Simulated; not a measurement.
# Ba6N4Ge4, PBE: a self-consistent calculation at fixed positions

Program: an electronic-structure code (development build), plane waves with its own PAW datasets. The cell is a slab in vacuum. It was generated, and needn't be a real material.

## Input

Lengths are in Å, energies in eV and positions fractional. Keys for the starting density, mixing and convergence are left out.

```yaml
crystal:
  lattice:
    - [3.941002, 0.0, 0.0]
    - [-0.00029, 9.365892, 0.0]
    - [0.0, 0.0, 16.906416]
  atoms:
    - { symbol: Ba, position: [0.279027, 0.003682, 0.053582] }
    - { symbol: Ba, position: [0.784674, 0.335486, 0.399956] }
    - { symbol: "N", position: [0.193548, 0.163217, 0.331583] }
    - { symbol: "N", position: [0.685361, 0.193091, 0.13016] }
    - { symbol: "N", position: [0.227806, 0.198832, 0.498854] }
    - { symbol: "N", position: [0.706238, 0.565812, 0.498511] }
    - { symbol: Ge, position: [0.244345, 0.064095, 0.418536] }
    - { symbol: Ge, position: [0.743093, 0.312329, 0.04832] }
    - { symbol: Ge, position: [0.219821, 0.745507, 0.211584] }
    - { symbol: Ge, position: [0.749658, 0.648961, 0.261296] }
    - { symbol: Ba, position: [0.259789, 0.713665, 0.427432] }
    - { symbol: Ba, position: [0.710879, 0.636173, 0.040553] }
    - { symbol: Ba, position: [0.215394, 0.33968, 0.198387] }
    - { symbol: Ba, position: [0.725044, 0.003227, 0.26194] }
kpoints:
  mp_grid: { grid: [5, 2, 1], shift: [0.5, 0.0, 0.0] }
magnetization:
  spin_polarized: false
scf:
  occupations: { method: fermi_dirac, width: 0.0524 }
  lower_state_search: "off"
hamiltonian:
  pseudopotentials: { kind: paw }
  xc: pbe
basis:
  ecutwfc: 420
```

## Result

- Free energy: -54411.2384 eV per cell, -3886.5170 eV per atom (its zero depends on the PAW datasets)
- Energy extrapolated to zero smearing: -54411.1617 eV per cell
- Valence electrons: 136
- k-points at the start of the run: 6
- Spin: not polarised

Electrons near each atom are the smooth valence density's integral over a sphere (radii in Å: Ba 1.40, N 1.02, Ge 1.40). The spheres may overlap, only waves up to 11 Å⁻¹ are summed, and the values aren't ionic charges.

| Atom | Electrons |
|---|---|
| Ba 1 | 7.39 |
| Ba 2 | 7.46 |
| N 3 | 4.93 |
| N 4 | 4.85 |
| N 5 | 4.55 |
| N 6 | 4.40 |
| Ge 7 | 13.78 |
| Ge 8 | 13.28 |
| Ge 9 | 13.15 |
| Ge 10 | 13.12 |
| Ba 11 | 7.42 |
| Ba 12 | 7.41 |
| Ba 13 | 7.48 |
| Ba 14 | 7.47 |

Long-wave Fourier components of the smooth valence density, as its integral over the cell times exp(-iG·r), in electrons:

| h k l | d, Å | Re | Im |
|---|---|---|---|
| 0 0 1 | 16.906 | -1.43 | -80.1 |
| 0 1 0 | 9.366 | 0.66 | -5.28 |
| 0 0 2 | 8.453 | 6.34 | -0.05 |
| 0 1 1 | 8.193 | -1.87 | -2.82 |
| 0 1 -1 | 8.193 | -10.8 | 0.83 |
| 0 1 2 | 6.275 | 0.83 | -12.9 |
| 0 1 -2 | 6.275 | 0.29 | -30.0 |
| 0 0 3 | 5.636 | -1.25 | -17.2 |
| 0 1 3 | 4.829 | -23.6 | -14.8 |
| 0 1 -3 | 4.829 | 29.9 | 3.05 |
| 0 2 0 | 4.683 | -21.2 | -23.1 |
| 0 2 1 | 4.513 | -21.5 | 31.9 |
| 0 2 -1 | 4.513 | 6.04 | -0.45 |
| 0 0 4 | 4.227 | 23.4 | 4.63 |

This state isn't known to be the ground state.
